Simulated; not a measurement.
# BiGe2Tl, r2SCAN: a self-consistent calculation at fixed positions

Program: an electronic-structure code (development build), plane waves with its own PAW datasets. The cell is a known structure type with other elements put in, at an estimated volume. It was generated, and needn't be a real material.

## Input

Lengths are in Å, energies in eV and positions fractional. Keys for the starting density, mixing and convergence are left out.

```yaml
crystal:
  lattice:
    - [1.155275, -3.989494, 0.0]
    - [1.155275, -1.827475, -3.546322]
    - [7.466029, 0.0, 0.0]
  atoms:
    - { symbol: Bi, position: [0.5, 0.5, 0.5] }
    - { symbol: Ge, position: [0.75, 0.75, 0.75] }
    - { symbol: Ge, position: [0.25, 0.25, 0.25] }
    - { symbol: Tl, position: [0.0, 0.0, 0.0] }
kpoints:
  mp_grid: { grid: [5, 5, 3], shift: [0.5, 0.5, 0.0] }
magnetization:
  spin_polarized: false
scf:
  occupations: { method: fermi_dirac }
  lower_state_search: "off"
hamiltonian:
  pseudopotentials: { kind: paw }
  xc: r2scan
basis:
  ecutwfc: 500
```

## Result

- Free energy: -32474.0340 eV per cell, -8118.5085 eV per atom (its zero depends on the PAW datasets)
- Energy extrapolated to zero smearing: -32473.9901 eV per cell
- Valence electrons: 56
- k-points at the start of the run: 24
- Spin: not polarised

Electrons near each atom are the smooth valence density's integral over a sphere (radii in Å: Bi 1.40, Ge 1.40, Tl 1.40). The spheres may overlap, only waves up to 11 Å⁻¹ are summed, and the values aren't ionic charges.

| Atom | Electrons |
|---|---|
| Bi 1 | 12.84 |
| Ge 2 | 12.71 |
| Ge 3 | 12.71 |
| Tl 4 | 11.30 |

Long-wave Fourier components of the smooth valence density, as its integral over the cell times exp(-iG·r), in electrons:

| h k l | d, Å | Re | Im |
|---|---|---|---|
| 0 0 1 | 7.071 | -1.70 | 0.00 |
| 1 1 1 | 3.546 | -1.17 | 0.00 |
| 0 1 0 | 3.546 | -1.16 | 0.00 |
| 1 0 0 | 3.546 | -1.16 | 0.00 |
| 0 0 2 | 3.535 | -3.71 | 0.00 |
| 0 1 1 | 3.406 | -3.88 | 0.00 |
| 1 1 0 | 3.406 | -3.85 | 0.00 |
| 1 0 1 | 3.406 | -3.88 | 0.00 |
| 0 1 -1 | 2.977 | 33.8 | 0.00 |
| 1 0 -1 | 2.977 | 33.8 | 0.00 |
| 1 1 2 | 2.977 | 33.8 | 0.00 |
| 1 0 2 | 2.744 | -0.88 | 0.00 |
| 1 1 -1 | 2.744 | -0.89 | 0.00 |
| 0 1 2 | 2.744 | -0.88 | 0.00 |

This state isn't known to be the ground state.
